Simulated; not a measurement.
# Li3YBi2, PBE: a self-consistent calculation at fixed positions

Program: an electronic-structure code (development build), plane waves with its own PAW datasets. The cell is a slab in vacuum. It was generated, and needn't be a real material.

## Input

Lengths are in Å, energies in eV and positions fractional. Keys for the starting density, mixing and convergence are left out.

```yaml
crystal:
  lattice:
    - [4.681213, 0.0, 0.0]
    - [-2.304865, -8.112969, 0.0]
    - [0.0, 0.0, 14.721785]
  atoms:
    - { symbol: Li, position: [0.620277, 0.408916, 0.034289] }
    - { symbol: Li, position: [0.31778, 0.662851, 0.066712] }
    - { symbol: Li, position: [0.731583, 0.706644, 0.15055] }
    - { symbol: "Y", position: [0.958825, 0.096278, 0.064093] }
    - { symbol: Bi, position: [0.308937, 0.925223, 0.165008] }
    - { symbol: Bi, position: [0.986184, 0.423026, 0.144345] }
kpoints:
  mp_grid: { grid: [4, 3, 1], shift: [0.5, 0.5, 0.0] }
magnetization:
  spin_polarized: false
scf:
  occupations: { method: fermi_dirac, width: 0.0377 }
  lower_state_search: "off"
hamiltonian:
  pseudopotentials: { kind: paw }
  xc: pbe
basis:
  ecutwfc: 420
```

## Result

- Free energy: -29254.7355 eV per cell, -4875.7892 eV per atom (its zero depends on the PAW datasets)
- Energy extrapolated to zero smearing: -29254.7353 eV per cell
- Valence electrons: 50
- k-points at the start of the run: 6
- Spin: not polarised

Electrons near each atom are the smooth valence density's integral over a sphere (radii in Å: Li 1.40, Y 1.40, Bi 1.40). The spheres may overlap, only waves up to 11 Å⁻¹ are summed, and the values aren't ionic charges.

| Atom | Electrons |
|---|---|
| Li 1 | 2.77 |
| Li 2 | 2.83 |
| Li 3 | 2.58 |
| Y 4 | 8.82 |
| Bi 5 | 12.97 |
| Bi 6 | 13.01 |

Long-wave Fourier components of the smooth valence density, as its integral over the cell times exp(-iG·r), in electrons:

| h k l | d, Å | Re | Im |
|---|---|---|---|
| 0 0 1 | 14.722 | 33.2 | -32.5 |
| 0 1 0 | 8.113 | 3.55 | -2.22 |
| 0 0 2 | 7.361 | 0.12 | -37.3 |
| 0 1 1 | 7.106 | 2.72 | -5.78 |
| 0 1 -1 | 7.106 | 1.10 | -1.06 |
| 0 1 2 | 5.452 | -1.38 | -6.66 |
| 0 1 -2 | 5.452 | 0.48 | -3.42 |
| 0 0 3 | 4.907 | -19.1 | -17.3 |
| 1 0 0 | 4.503 | 11.4 | -5.91 |
| 1 -1 0 | 4.492 | -12.4 | 1.83 |
| 1 0 1 | 4.306 | 2.61 | -8.94 |
| 1 0 -1 | 4.306 | 14.5 | 4.88 |
| 1 -1 1 | 4.297 | -6.26 | 14.8 |
| 1 -1 -1 | 4.297 | -4.80 | -8.28 |

This state isn't known to be the ground state.
